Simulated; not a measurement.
# Al6Cl4, B3LYP: a self-consistent calculation at fixed positions

Program: an electronic-structure code (development build), plane waves with its own PAW datasets. The cell is a known structure type with other elements put in, then strained and with its atoms displaced. It was generated, and needn't be a real material.

## Input

Lengths are in Å, energies in eV and positions fractional. Keys for the starting density, mixing and convergence are left out.

```yaml
crystal:
  lattice:
    - [6.318293, 0.127658, 0.27253]
    - [0.127658, 6.417497, 0.18697]
    - [0.27253, 0.18697, 6.278494]
  atoms:
    - { symbol: Al, position: [0.998224, 0.50474, 0.501215] }
    - { symbol: Al, position: [0.002737, 0.501563, 0.998129] }
    - { symbol: Al, position: [0.504424, 0.00349, 0.494883] }
    - { symbol: Al, position: [0.995736, 0.997745, 0.495829] }
    - { symbol: Al, position: [0.506302, 0.995661, 0.004092] }
    - { symbol: Al, position: [0.496024, 0.499852, 0.995946] }
    - { symbol: Cl, position: [0.244955, 0.251225, 0.24778] }
    - { symbol: Cl, position: [0.265501, 0.754381, 0.749608] }
    - { symbol: Cl, position: [0.753496, 0.754013, 0.2457] }
    - { symbol: Cl, position: [0.74644, 0.247833, 0.751703] }
kpoints:
  mp_grid: { grid: [2, 2, 2], shift: [0, 0, 0] }
magnetization:
  spin_polarized: false
scf:
  occupations: { method: fermi_dirac }
hamiltonian:
  pseudopotentials: { kind: paw }
  xc: b3lyp
basis:
  ecutwfc: 420
```

## Result

The hybrid ran on the mesh above. Its free energy and density were then corrected to a 3×3×3 mesh, by adding the change that a BLYP run showed between the two meshes.

- Free energy: -7583.1300 eV per cell, -758.3130 eV per atom (its zero depends on the PAW datasets)
- Valence electrons: 46
- k-points at the start of the run: 8
- Spin: not polarised

Electrons near each atom are the smooth valence density's integral over a sphere (radii in Å: Al 1.40, Cl 1.28). The spheres may overlap, only waves up to 11 Å⁻¹ are summed, and the values aren't ionic charges.

| Atom | Electrons |
|---|---|
| Al 1 | 1.77 |
| Al 2 | 1.77 |
| Al 3 | 1.78 |
| Al 4 | 1.76 |
| Al 5 | 1.79 |
| Al 6 | 1.79 |
| Cl 7 | 6.32 |
| Cl 8 | 6.29 |
| Cl 9 | 6.29 |
| Cl 10 | 6.30 |

Long-wave Fourier components of the smooth valence density, as its integral over the cell times exp(-iG·r), in electrons:

| h k l | d, Å | Re | Im |
|---|---|---|---|
| 0 1 0 | 6.406 | 0.32 | 0.17 |
| 1 0 0 | 6.297 | -0.37 | 0.22 |
| 0 0 1 | 6.253 | 0.31 | -0.03 |
| 1 0 1 | 4.638 | -2.91 | -0.80 |
| 0 1 1 | 4.606 | -2.97 | -0.06 |
| 1 1 0 | 4.574 | -2.97 | -0.07 |
| 1 -1 0 | 4.411 | -2.75 | 0.60 |
| 0 1 -1 | 4.354 | -2.68 | 0.07 |
| 1 0 -1 | 4.261 | -2.62 | 0.82 |
| 1 1 1 | 3.885 | 0.35 | 18.4 |
| 1 -1 1 | 3.640 | 0.06 | -17.5 |
| 1 -1 -1 | 3.570 | 0.24 | 17.4 |
| 1 1 -1 | 3.525 | -0.62 | -17.3 |
| 0 2 0 | 3.203 | -11.6 | 0.33 |

This state isn't known to be the ground state.
